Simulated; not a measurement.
# YbPd6BPr, PBE: a self-consistent calculation at fixed positions

Program: an electronic-structure code (development build), plane waves with its own PAW datasets. The cell is a stack of two films. It was generated, and needn't be a real material.

## Input

Lengths are in Å, energies in eV and positions fractional. Keys for the starting density, mixing and convergence are left out.

```yaml
crystal:
  lattice:
    - [4.069505, 0.001932, 0.001428]
    - [0.001932, 4.082824, -0.003389]
    - [0.003176, -0.007538, 9.055228]
  atoms:
    - { symbol: Yb, position: [0.972016, 0.961448, 0.327367] }
    - { symbol: Pd, position: [0.937807, 0.475171, 0.111399] }
    - { symbol: Pd, position: [0.438457, 0.974398, 0.104199] }
    - { symbol: Pd, position: [0.467901, 0.47011, 0.314289] }
    - { symbol: B, position: [0.821271, 0.221476, 0.809336] }
    - { symbol: Pr, position: [0.333007, 0.710152, 0.597579] }
    - { symbol: Pd, position: [0.802358, 0.225826, 0.597448] }
    - { symbol: Pd, position: [0.324385, 0.228927, 0.830024] }
    - { symbol: Pd, position: [0.83204, 0.718045, 0.838162] }
kpoints:
  mp_grid: { grid: [5, 5, 2], shift: [0.0, 0.0, 0.5] }
magnetization:
  spin_polarized: false
scf:
  occupations: { method: fermi_dirac }
  lower_state_search: "off"
hamiltonian:
  pseudopotentials: { kind: paw }
  xc: pbe
basis:
  ecutwfc: 420
```

## Result

- Free energy: -62724.5860 eV per cell, -6969.3984 eV per atom (its zero depends on the PAW datasets)
- Energy extrapolated to zero smearing: -62724.2971 eV per cell
- Valence electrons: 148
- k-points at the start of the run: 25
- Spin: not polarised

Electrons near each atom are the smooth valence density's integral over a sphere (radii in Å: Yb 1.40, Pd 1.40, B 1.15, Pr 1.40). The spheres may overlap, only waves up to 11 Å⁻¹ are summed, and the values aren't ionic charges.

| Atom | Electrons |
|---|---|
| Yb 1 | 22.28 |
| Pd 2 | 17.28 |
| Pd 3 | 17.25 |
| Pd 4 | 17.41 |
| B 5 | 3.47 |
| Pr 6 | 10.64 |
| Pd 7 | 17.69 |
| Pd 8 | 17.62 |
| Pd 9 | 17.58 |

Long-wave Fourier components of the smooth valence density, as its integral over the cell times exp(-iG·r), in electrons:

| h k l | d, Å | Re | Im |
|---|---|---|---|
| 0 0 1 | 9.055 | 4.01 | -8.74 |
| 0 0 2 | 4.528 | -23.1 | 3.26 |
| 0 1 0 | 4.083 | 4.22 | -6.24 |
| 1 0 0 | 4.069 | 6.95 | 8.38 |
| 0 1 -1 | 3.724 | -10.6 | 7.48 |
| 0 1 1 | 3.720 | 3.85 | 0.62 |
| 1 0 1 | 3.713 | -7.39 | -7.70 |
| 1 0 -1 | 3.711 | 0.65 | -2.01 |
| 0 1 -2 | 3.035 | 7.07 | -4.68 |
| 0 1 2 | 3.030 | -6.89 | 3.53 |
| 1 0 2 | 3.028 | 2.06 | 6.95 |
| 1 0 -2 | 3.026 | -6.22 | -3.23 |
| 0 0 3 | 3.018 | -3.03 | 1.35 |
| 1 1 0 | 2.884 | 1.90 | 2.49 |

This state isn't known to be the ground state.
